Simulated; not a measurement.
# Fe2Lu2P2, PBE with spin-orbit coupling: a self-consistent calculation at fixed positions

Program: an electronic-structure code (development build), plane waves with its own PAW datasets. The cell is a known structure type with other elements put in, then strained and with its atoms displaced. It was generated, and needn't be a real material.

## Input

Lengths are in Å, energies in eV and positions fractional. Keys for the starting density, mixing and convergence are left out.

```yaml
crystal:
  lattice:
    - [4.13319, -0.003532, -0.001842]
    - [-0.003532, 4.130315, 0.001045]
    - [-0.003006, 0.001705, 6.722785]
  atoms:
    - { symbol: Fe, position: [0.002574, 0.996646, 0.018287] }
    - { symbol: Fe, position: [0.50045, 0.494072, 0.994521] }
    - { symbol: Lu, position: [0.530546, 0.006557, 0.764426] }
    - { symbol: Lu, position: [0.989146, 0.502175, 0.251206] }
    - { symbol: P, position: [0.494309, 0.028326, 0.244893] }
    - { symbol: P, position: [0.006119, 0.485033, 0.772677] }
kpoints:
  mp_grid: { grid: [4, 4, 3], shift: [0.0, 0.5, 0.5] }
magnetization:
  noncollinear: true
  spin_orbit: true
scf:
  occupations: { method: fermi_dirac, width: 0.0424 }
hamiltonian:
  pseudopotentials: { kind: paw_fr }
  xc: pbe
total_charge: -2
basis:
  ecutwfc: 420
```

## Result

- Free energy: -39947.5238 eV per cell, -6657.9206 eV per atom (its zero depends on the PAW datasets)
- Energy extrapolated to zero smearing: -39947.5020 eV per cell
- Valence electrons: 94
- k-points at the start of the run: 24
- Spin: spinor wavefunctions, with every site's spin moment under 0.01 μB

Electrons near each atom are the smooth valence density's integral over a sphere (radii in Å: Fe 1.40, Lu 1.40, P 1.39). The spheres may overlap, only waves up to 11 Å⁻¹ are summed, and the values aren't ionic charges.

| Atom | Electrons |
|---|---|
| Fe 1 | 16.16 |
| Fe 2 | 16.17 |
| Lu 3 | 23.32 |
| Lu 4 | 23.31 |
| P 5 | 4.69 |
| P 6 | 4.71 |

Long-wave Fourier components of the smooth valence density, as its integral over the cell times exp(-iG·r), in electrons:

| h k l | d, Å | Re | Im |
|---|---|---|---|
| 0 0 1 | 6.723 | 32.4 | -1.33 |
| 1 0 0 | 4.133 | 0.32 | 4.82 |
| 0 1 0 | 4.130 | -0.04 | -1.60 |
| 1 0 -1 | 3.522 | 0.69 | 34.3 |
| 0 1 1 | 3.520 | 2.38 | 30.5 |
| 1 0 1 | 3.520 | -3.94 | -34.0 |
| 0 1 -1 | 3.518 | 0.63 | -31.1 |
| 0 0 2 | 3.361 | -16.7 | 2.14 |
| 1 -1 0 | 2.924 | -14.2 | 0.14 |
| 1 1 0 | 2.919 | -13.9 | 3.60 |
| 1 -1 -1 | 2.682 | 24.1 | 0.09 |
| 1 -1 1 | 2.680 | 15.7 | -1.26 |
| 1 1 -1 | 2.678 | 24.2 | 1.16 |
| 1 1 1 | 2.677 | 15.6 | 0.39 |

A later search on this cell and these settings reached a state 18 meV per atom lower, so the state above isn't the ground state.
